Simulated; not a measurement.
# Tm4Pb2Pd3, BLYP: a self-consistent calculation at fixed positions

Program: an electronic-structure code (development build), plane waves with its own PAW datasets. The cell is a crystal's, with a point defect. It was generated, and needn't be a real material.

## Input

Lengths are in Å, energies in eV and positions fractional. Keys for the starting density, mixing and convergence are left out.

```yaml
crystal:
  lattice:
    - [7.491224, 0.056598, -0.039628]
    - [0.056598, 7.567511, -0.147547]
    - [-0.018471, -0.068773, 3.509553]
  atoms:
    - { symbol: Tm, position: [0.134182, 0.662121, 0.518599] }
    - { symbol: Tm, position: [0.345186, 0.18414, 0.500247] }
    - { symbol: Tm, position: [0.836487, 0.324035, 0.49213] }
    - { symbol: Tm, position: [0.671667, 0.833613, 0.529489] }
    - { symbol: Pb, position: [0.985296, 0.998472, 0.989613] }
    - { symbol: Pb, position: [0.500307, 0.508868, 0.985392] }
    - { symbol: Pd, position: [0.364589, 0.867688, 0.986528] }
    - { symbol: Pd, position: [0.125181, 0.379107, 0.0065] }
    - { symbol: Pd, position: [0.622357, 0.13082, 0.009044] }
kpoints:
  mp_grid: { grid: [3, 3, 5], shift: [0.0, 0.5, 0.5] }
magnetization:
  spin_polarized: false
scf:
  occupations: { method: fermi_dirac }
  lower_state_search: "off"
hamiltonian:
  pseudopotentials: { kind: paw }
  xc: blyp
basis:
  ecutwfc: 420
```

## Result

- Free energy: -96574.5213 eV per cell, -10730.5024 eV per atom (its zero depends on the PAW datasets)
- Energy extrapolated to zero smearing: -96573.7721 eV per cell
- Valence electrons: 174
- k-points at the start of the run: 23
- Spin: not polarised

Electrons near each atom are the smooth valence density's integral over a sphere (radii in Å: Tm 1.40, Pb 1.40, Pd 1.40). The spheres may overlap, only waves up to 11 Å⁻¹ are summed, and the values aren't ionic charges.

| Atom | Electrons |
|---|---|
| Tm 1 | 21.02 |
| Tm 2 | 21.08 |
| Tm 3 | 21.04 |
| Tm 4 | 21.01 |
| Pb 5 | 12.25 |
| Pb 6 | 12.21 |
| Pd 7 | 17.42 |
| Pd 8 | 17.47 |
| Pd 9 | 17.55 |

Long-wave Fourier components of the smooth valence density, as its integral over the cell times exp(-iG·r), in electrons:

| h k l | d, Å | Re | Im |
|---|---|---|---|
| 0 1 0 | 7.562 | 9.10 | -12.6 |
| 1 0 0 | 7.490 | -8.18 | -8.13 |
| 1 1 0 | 5.361 | -14.3 | 7.55 |
| 1 -1 0 | 5.283 | -27.6 | 14.1 |
| 0 2 0 | 3.781 | -22.4 | 13.5 |
| 2 0 0 | 3.745 | -9.53 | -12.2 |
| 0 0 1 | 3.507 | -11.6 | 5.55 |
| 1 2 0 | 3.396 | -16.5 | 7.67 |
| 2 1 0 | 3.376 | 23.0 | 14.1 |
| 1 -2 0 | 3.356 | 20.5 | -8.29 |
| 2 -1 0 | 3.337 | -30.0 | 10.0 |
| 0 1 -1 | 3.230 | 15.6 | -7.28 |
| 1 0 -1 | 3.189 | -10.9 | -9.69 |
| 1 0 1 | 3.164 | -10.2 | -12.3 |

This state isn't known to be the ground state.
